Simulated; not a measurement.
# N2F6H6Ga2, r2SCAN: a self-consistent calculation at fixed positions

Program: an electronic-structure code (development build), plane waves with its own PAW datasets. The cell is strained, with displaced atoms. It was generated, and needn't be a real material.

## Input

Lengths are in Å, energies in eV and positions fractional. Keys for the starting density, mixing and convergence are left out.

```yaml
crystal:
  lattice:
    - [-5.577942, -0.070991, 0.056991]
    - [-0.070991, -5.643665, -0.033476]
    - [-0.016127, 2.852155, 5.053625]
  atoms:
    - { symbol: "N", position: [0.768332, 0.337008, 0.180137] }
    - { symbol: "N", position: [0.234405, 0.841593, 0.183497] }
    - { symbol: F, position: [0.723738, 0.964118, 0.414883] }
    - { symbol: F, position: [0.279151, 0.463318, 0.421561] }
    - { symbol: F, position: [0.50494, 0.404908, 0.813927] }
    - { symbol: F, position: [0.497834, 0.909308, 0.815114] }
    - { symbol: H, position: [0.720333, 0.550993, 0.270442] }
    - { symbol: H, position: [0.281931, 0.723055, 0.265469] }
    - { symbol: H, position: [0.282696, 0.045562, 0.272227] }
    - { symbol: H, position: [0.718224, 0.225101, 0.271451] }
    - { symbol: Ga, position: [0.751749, 0.148308, 0.806049] }
    - { symbol: Ga, position: [0.244805, 0.653393, 0.80776] }
    - { symbol: H, position: [0.938542, 0.361676, 0.235435] }
    - { symbol: H, position: [0.062705, 0.864042, 0.230457] }
    - { symbol: F, position: [0.994628, 0.383003, 0.768868] }
    - { symbol: F, position: [0.998935, 0.885415, 0.772679] }
kpoints:
  mp_grid: { grid: [3, 4, 4], shift: [0.5, 0.5, 0.0] }
magnetization:
  spin_polarized: false
scf:
  occupations: { method: cold, width: 0.0102 }
  lower_state_search: "off"
hamiltonian:
  pseudopotentials: { kind: paw }
  xc: r2scan
basis:
  ecutwfc: 500
```

## Result

- Free energy: -13313.1219 eV per cell, -832.0701 eV per atom (its zero depends on the PAW datasets)
- Energy extrapolated to zero smearing: -13313.1219 eV per cell
- Valence electrons: 84
- k-points at the start of the run: 24
- Spin: not polarised

Electrons near each atom are the smooth valence density's integral over a sphere (radii in Å: N 1.02, F 0.96, H 0.66, Ga 1.40). The spheres may overlap, only waves up to 11 Å⁻¹ are summed, and the values aren't ionic charges.

| Atom | Electrons |
|---|---|
| N 1 | 5.53 |
| N 2 | 5.58 |
| F 3 | 6.71 |
| F 4 | 6.71 |
| F 5 | 6.77 |
| F 6 | 6.76 |
| H 7 | 0.83 |
| H 8 | 0.92 |
| H 9 | 0.88 |
| H 10 | 0.88 |
| Ga 11 | 12.70 |
| Ga 12 | 12.60 |
| H 13 | 1.01 |
| H 14 | 1.03 |
| F 15 | 6.75 |
| F 16 | 6.77 |

Long-wave Fourier components of the smooth valence density, as its integral over the cell times exp(-iG·r), in electrons:

| h k l | d, Å | Re | Im |
|---|---|---|---|
| 1 0 0 | 5.576 | -0.09 | 0.41 |
| 0 0 1 | 5.036 | 6.55 | 26.3 |
| 0 1 -1 | 4.948 | 0.25 | 0.17 |
| 0 1 0 | 4.897 | 0.56 | -0.12 |
| 1 0 1 | 3.776 | -0.88 | 0.98 |
| 1 1 0 | 3.739 | 21.4 | 17.3 |
| 1 1 -1 | 3.724 | 20.7 | -16.7 |
| 1 0 -1 | 3.699 | -0.48 | -0.71 |
| 1 -1 1 | 3.679 | -20.2 | -17.2 |
| 1 -1 0 | 3.622 | -21.2 | 16.8 |
| 0 1 -2 | 2.901 | -0.34 | -0.56 |
| 0 1 1 | 2.870 | 0.41 | 0.22 |
| 0 2 -1 | 2.821 | -13.6 | 0.03 |
| 2 0 0 | 2.788 | -13.6 | 0.17 |

This state isn't known to be the ground state.
